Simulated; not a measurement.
# AgPrN2, a composed functional: a self-consistent calculation at fixed positions

Program: an electronic-structure code (development build), plane waves with its own PAW datasets. The cell is a known structure type with other elements put in, at an estimated volume. It was generated, and needn't be a real material.

## Input

Lengths are in Å, energies in eV and positions fractional. Keys for the starting density, mixing and convergence are left out.

```yaml
crystal:
  lattice:
    - [3.596386, 0.0, 0.0]
    - [-1.798193, 3.114564, 0.0]
    - [-1.798193, 1.038185, 6.47534]
  atoms:
    - { symbol: Ag, position: [0.0, 0.0, 0.0] }
    - { symbol: Pr, position: [0.5, 0.5, 0.5] }
    - { symbol: "N", position: [0.1091, 0.8909, 0.3273] }
    - { symbol: "N", position: [0.8909, 0.1091, 0.6727] }
kpoints:
  mp_grid: { grid: [4, 4, 2], shift: [0, 0, 0] }
magnetization:
  spin_polarized: false
scf:
  occupations: { method: fermi_dirac }
hamiltonian:
  pseudopotentials: { kind: paw }
  xc: { preset: r2scan0, exx: 0.142 }
basis:
  ecutwfc: 500
```

## Result

The hybrid ran on the mesh above. Its free energy and density were then corrected to a 6×6×3 mesh, by adding the change that an r2SCAN run showed between the two meshes.

- Free energy: -15320.4321 eV per cell, -3830.1080 eV per atom (its zero depends on the PAW datasets)
- Valence electrons: 42
- k-points at the start of the run: 14
- Spin: not polarised

Electrons near each atom are the smooth valence density's integral over a sphere (radii in Å: Ag 1.40, Pr 1.40, N 1.02). The spheres may overlap, only waves up to 11 Å⁻¹ are summed, and the values aren't ionic charges.

| Atom | Electrons |
|---|---|
| Ag 1 | 18.06 |
| Pr 2 | 10.50 |
| N 3 | 4.78 |
| N 4 | 4.78 |

Long-wave Fourier components of the smooth valence density, as its integral over the cell times exp(-iG·r), in electrons:

| h k l | d, Å | Re | Im |
|---|---|---|---|
| 0 0 1 | 6.475 | 2.36 | 0.00 |
| 0 0 2 | 3.238 | 15.3 | 0.00 |
| 0 1 0 | 3.075 | 12.7 | 0.00 |
| 1 0 0 | 3.075 | 12.7 | 0.00 |
| 1 -1 -1 | 3.075 | 12.7 | 0.00 |
| 1 0 -1 | 2.966 | 19.2 | 0.00 |
| 1 -1 0 | 2.966 | 19.2 | 0.00 |
| 0 1 1 | 2.966 | 19.2 | 0.00 |
| 0 1 -1 | 2.622 | 10.1 | 0.00 |
| 1 0 1 | 2.622 | 10.1 | 0.00 |
| 1 -1 -2 | 2.622 | 10.1 | 0.00 |
| 0 1 2 | 2.430 | 1.46 | 0.00 |
| 1 0 -2 | 2.430 | 1.46 | 0.00 |
| 1 -1 1 | 2.430 | 1.46 | 0.00 |

This state isn't known to be the ground state.
